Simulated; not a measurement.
# Ni2P2Zr, PBE: a self-consistent calculation at fixed positions

Program: an electronic-structure code (development build), plane waves with its own PAW datasets. The cell is a known structure type with other elements put in, at an estimated volume. It was generated, and needn't be a real material.

## Input

Lengths are in Å, energies in eV and positions fractional. Keys for the starting density, mixing and convergence are left out.

```yaml
crystal:
  lattice:
    - [0.0, 3.728953, 0.0]
    - [3.728953, 0.0, 0.0]
    - [1.864476, 1.864476, -4.540485]
  atoms:
    - { symbol: Ni, position: [0.75, 0.25, 0.5] }
    - { symbol: Ni, position: [0.25, 0.75, 0.5] }
    - { symbol: P, position: [0.375, 0.375, 0.25] }
    - { symbol: P, position: [0.625, 0.625, 0.75] }
    - { symbol: Zr, position: [0.0, 0.0, 0.0] }
kpoints:
  mp_grid: { grid: [5, 5, 4], shift: [0.0, 0.0, 0.0] }
magnetization:
  spin_polarized: false
scf:
  occupations: { method: fermi_dirac }
  lower_state_search: "off"
hamiltonian:
  pseudopotentials: { kind: paw }
  xc: pbe
basis:
  ecutwfc: 420
```

## Result

- Free energy: -17378.8078 eV per cell, -3475.7616 eV per atom (its zero depends on the PAW datasets)
- Energy extrapolated to zero smearing: -17378.7755 eV per cell
- Valence electrons: 58
- k-points at the start of the run: 33
- Spin: not polarised

Electrons near each atom are the smooth valence density's integral over a sphere (radii in Å: Ni 1.38, P 1.39, Zr 1.40). The spheres may overlap, only waves up to 11 Å⁻¹ are summed, and the values aren't ionic charges.

| Atom | Electrons |
|---|---|
| Ni 1 | 18.58 |
| Ni 2 | 18.58 |
| P 3 | 5.49 |
| P 4 | 5.49 |
| Zr 5 | 9.99 |

Long-wave Fourier components of the smooth valence density, as its integral over the cell times exp(-iG·r), in electrons:

| h k l | d, Å | Re | Im |
|---|---|---|---|
| 0 0 1 | 4.540 | -23.1 | 0.00 |
| 0 1 1 | 3.450 | 3.61 | 0.00 |
| 1 0 1 | 3.450 | 3.61 | 0.00 |
| 0 1 0 | 3.450 | 3.61 | 0.00 |
| 1 0 0 | 3.450 | 3.61 | 0.00 |
| 1 1 1 | 2.637 | -18.0 | 0.00 |
| 1 -1 0 | 2.637 | -18.0 | 0.00 |
| 0 1 2 | 2.350 | 5.41 | 0.00 |
| 1 0 2 | 2.350 | 5.41 | 0.00 |
| 0 1 -1 | 2.350 | 5.40 | 0.00 |
| 1 0 -1 | 2.350 | 5.40 | 0.00 |
| 1 1 2 | 2.280 | 27.2 | 0.00 |
| 1 1 0 | 2.280 | 27.2 | 0.00 |
| 1 -1 1 | 2.280 | 27.2 | 0.00 |

This state isn't known to be the ground state.
